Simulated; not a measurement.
# Ag, r2SCAN: a self-consistent calculation at fixed positions

Program: an electronic-structure code (development build), plane waves with its own PAW datasets. The system is an isolated atom, molecule or cluster in a periodic box.

## Input

Lengths are in Å, energies in eV and positions fractional. Keys for the starting density, mixing and convergence are left out.

```yaml
crystal:
  lattice:
    - [7.765619, 0.0, 0.0]
    - [0.0, 8.033836, 0.0]
    - [0.0, 0.0, 7.881676]
  atoms:
    - { symbol: Ag, position: [0.5, 0.5, 0.5], spin: 1.0 }
kpoints:
  mp_grid: { grid: [1, 1, 1], shift: [0.0, 0.0, 0.0] }
magnetization:
  spin_polarized: true
scf:
  occupations: { method: fermi_dirac }
hamiltonian:
  pseudopotentials: { kind: paw }
  xc: r2scan
basis:
  ecutwfc: 500
```

## Result

- Free energy: -7601.1117 eV per cell, -7601.1117 eV per atom (its zero depends on the PAW datasets)
- Energy extrapolated to zero smearing: -7601.1112 eV per cell
- Valence electrons: 19
- k-points at the start of the run: 1
- Spin: collinear
- Total spin moment of the cell: about -1.0 μB

Electrons near each atom are the smooth valence density's integral over a sphere (radii in Å: Ag 1.40). The spheres may overlap, only waves up to 11 Å⁻¹ are summed, and the values aren't ionic charges. The spin moments are the program's own, from other spheres that don't overlap.

| Atom | Electrons | Spin moment, μB |
|---|---|---|
| Ag 1 | 17.81 | -0.98 |

Long-wave Fourier components of the smooth valence density, as its integral over the cell times exp(-iG·r), in electrons:

| h k l | d, Å | Re | Im |
|---|---|---|---|
| 0 1 0 | 8.034 | -17.8 | 0.00 |
| 0 0 1 | 7.882 | -17.8 | 0.00 |
| 1 0 0 | 7.766 | -17.7 | 0.00 |
| 0 1 1 | 5.626 | 16.7 | 0.00 |
| 0 1 -1 | 5.626 | 16.7 | 0.00 |
| 1 1 0 | 5.583 | 16.7 | 0.00 |
| 1 -1 0 | 5.583 | 16.7 | 0.00 |
| 1 0 1 | 5.532 | 16.6 | 0.00 |
| 1 0 -1 | 5.532 | 16.6 | 0.00 |
| 1 1 1 | 4.556 | -15.7 | 0.00 |
| 1 1 -1 | 4.556 | -15.7 | 0.00 |
| 1 -1 1 | 4.556 | -15.7 | 0.00 |
| 1 -1 -1 | 4.556 | -15.7 | 0.00 |
| 0 2 0 | 4.017 | 15.0 | 0.00 |

This state isn't known to be the ground state.
